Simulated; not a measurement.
# Ni3Se2Pb2, r2SCAN: a self-consistent calculation at fixed positions

Program: an electronic-structure code (development build), plane waves with its own PAW datasets. The cell is a crystal's, with a point defect. It was generated, and needn't be a real material.

## Input

Lengths are in Å, energies in eV and positions fractional. Keys for the starting density, mixing and convergence are left out.

```yaml
crystal:
  lattice:
    - [2.881456, 4.983265, -0.000449]
    - [-2.877587, 4.981031, 0.002775]
    - [-0.004023, -3.320294, 4.875881]
  atoms:
    - { symbol: Ni, position: [0.953734, 0.05136, 0.470152] }
    - { symbol: Ni, position: [0.518467, 0.961066, 0.479808] }
    - { symbol: Ni, position: [0.971492, 0.544493, 0.533292] }
    - { symbol: Se, position: [0.306414, 0.251823, 0.837839] }
    - { symbol: Pb, position: [0.72767, 0.659703, 0.105938] }
    - { symbol: Se, position: [0.490573, 0.485944, 0.490955] }
    - { symbol: Pb, position: [0.959418, 0.018337, 0.968954] }
kpoints:
  mp_grid: { grid: [4, 4, 4], shift: [0.5, 0.5, 0.0] }
magnetization:
  spin_polarized: false
scf:
  occupations: { method: fermi_dirac }
  lower_state_search: "off"
hamiltonian:
  pseudopotentials: { kind: paw }
  xc: r2scan
basis:
  ecutwfc: 500
```

## Result

- Free energy: -52332.7649 eV per cell, -7476.1093 eV per atom (its zero depends on the PAW datasets)
- Energy extrapolated to zero smearing: -52332.6750 eV per cell
- Valence electrons: 114
- k-points at the start of the run: 32
- Spin: not polarised

Electrons near each atom are the smooth valence density's integral over a sphere (radii in Å: Ni 1.38, Se 1.40, Pb 1.40). The spheres may overlap, only waves up to 11 Å⁻¹ are summed, and the values aren't ionic charges.

| Atom | Electrons |
|---|---|
| Ni 1 | 17.47 |
| Ni 2 | 17.57 |
| Ni 3 | 17.58 |
| Se 4 | 15.09 |
| Pb 5 | 12.17 |
| Se 6 | 14.83 |
| Pb 7 | 12.02 |

Long-wave Fourier components of the smooth valence density, as its integral over the cell times exp(-iG·r), in electrons:

| h k l | d, Å | Re | Im |
|---|---|---|---|
| 0 0 1 | 4.877 | -34.9 | 4.59 |
| 1 0 0 | 4.720 | 5.68 | 8.90 |
| 0 1 0 | 4.720 | 6.46 | -3.76 |
| 1 1 -1 | 4.715 | 8.74 | 6.35 |
| 1 0 -1 | 4.122 | -11.7 | -6.33 |
| 1 1 0 | 4.119 | -12.2 | 0.62 |
| 0 1 -1 | 4.117 | -11.4 | -1.36 |
| 0 1 1 | 2.950 | 13.6 | -5.86 |
| 1 0 1 | 2.949 | 15.6 | -3.50 |
| 1 1 -2 | 2.948 | 15.2 | -8.58 |
| 1 -1 0 | 2.880 | 20.2 | 2.28 |
| 2 1 -1 | 2.878 | 21.3 | 5.23 |
| 1 2 -1 | 2.876 | 22.8 | 17.6 |
| 1 0 -2 | 2.525 | -5.02 | 17.8 |

This state isn't known to be the ground state.
